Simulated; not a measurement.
# Fe5Y, PBEsol: a self-consistent calculation at fixed positions

Program: an electronic-structure code (development build), plane waves with its own PAW datasets. The cell is disordered. It was generated, and needn't be a real material.

## Input

Lengths are in Å, energies in eV and positions fractional. Keys for the starting density, mixing and convergence are left out.

```yaml
crystal:
  lattice:
    - [5.12562, 0.245913, -0.573337]
    - [0.042288, 3.984645, 0.232765]
    - [-0.097007, -0.487685, 4.560388]
  atoms:
    - { symbol: Fe, position: [0.797448, 0.354926, 0.947145] }
    - { symbol: Fe, position: [0.358707, 0.21991, 0.751227] }
    - { symbol: Fe, position: [0.635428, 0.885552, 0.12048] }
    - { symbol: "Y", position: [0.198834, 0.652213, 0.273018] }
    - { symbol: Fe, position: [0.654089, 0.774387, 0.617033] }
    - { symbol: Fe, position: [0.924339, 0.185416, 0.483988] }
kpoints:
  mp_grid: { grid: [4, 5, 4], shift: [0.5, 0.0, 0.0] }
magnetization:
  spin_polarized: false
scf:
  occupations: { method: cold, width: 0.0271 }
  lower_state_search: "off"
hamiltonian:
  pseudopotentials: { kind: paw }
  xc: pbesol
basis:
  ecutwfc: 420
```

## Result

- Free energy: -26034.9221 eV per cell, -4339.1537 eV per atom (its zero depends on the PAW datasets)
- Energy extrapolated to zero smearing: -26034.9216 eV per cell
- Valence electrons: 91
- k-points at the start of the run: 40
- Spin: not polarised

Electrons near each atom are the smooth valence density's integral over a sphere (radii in Å: Fe 1.40, Y 1.40). The spheres may overlap, only waves up to 11 Å⁻¹ are summed, and the values aren't ionic charges.

| Atom | Electrons |
|---|---|
| Fe 1 | 15.99 |
| Fe 2 | 15.64 |
| Fe 3 | 16.05 |
| Y 4 | 9.08 |
| Fe 5 | 15.96 |
| Fe 6 | 15.89 |

Long-wave Fourier components of the smooth valence density, as its integral over the cell times exp(-iG·r), in electrons:

| h k l | d, Å | Re | Im |
|---|---|---|---|
| 1 0 0 | 5.110 | -6.90 | 23.4 |
| 0 0 1 | 4.540 | -1.91 | 8.94 |
| 0 1 0 | 3.983 | 7.47 | -7.96 |
| 1 0 -1 | 3.646 | -8.70 | 14.7 |
| 1 1 0 | 3.213 | -13.6 | -10.7 |
| 1 0 1 | 3.188 | -7.83 | -2.98 |
| 1 -1 0 | 3.074 | -0.93 | 19.6 |
| 0 1 -1 | 3.058 | -20.9 | 0.56 |
| 0 1 1 | 2.934 | 9.03 | -3.97 |
| 1 1 -1 | 2.782 | -8.48 | 12.9 |
| 1 -1 -1 | 2.605 | -27.4 | -24.7 |
| 2 0 0 | 2.555 | -13.0 | 1.86 |
| 1 -1 1 | 2.490 | 0.38 | 0.82 |
| 1 1 1 | 2.488 | 1.14 | -6.98 |

This state isn't known to be the ground state.
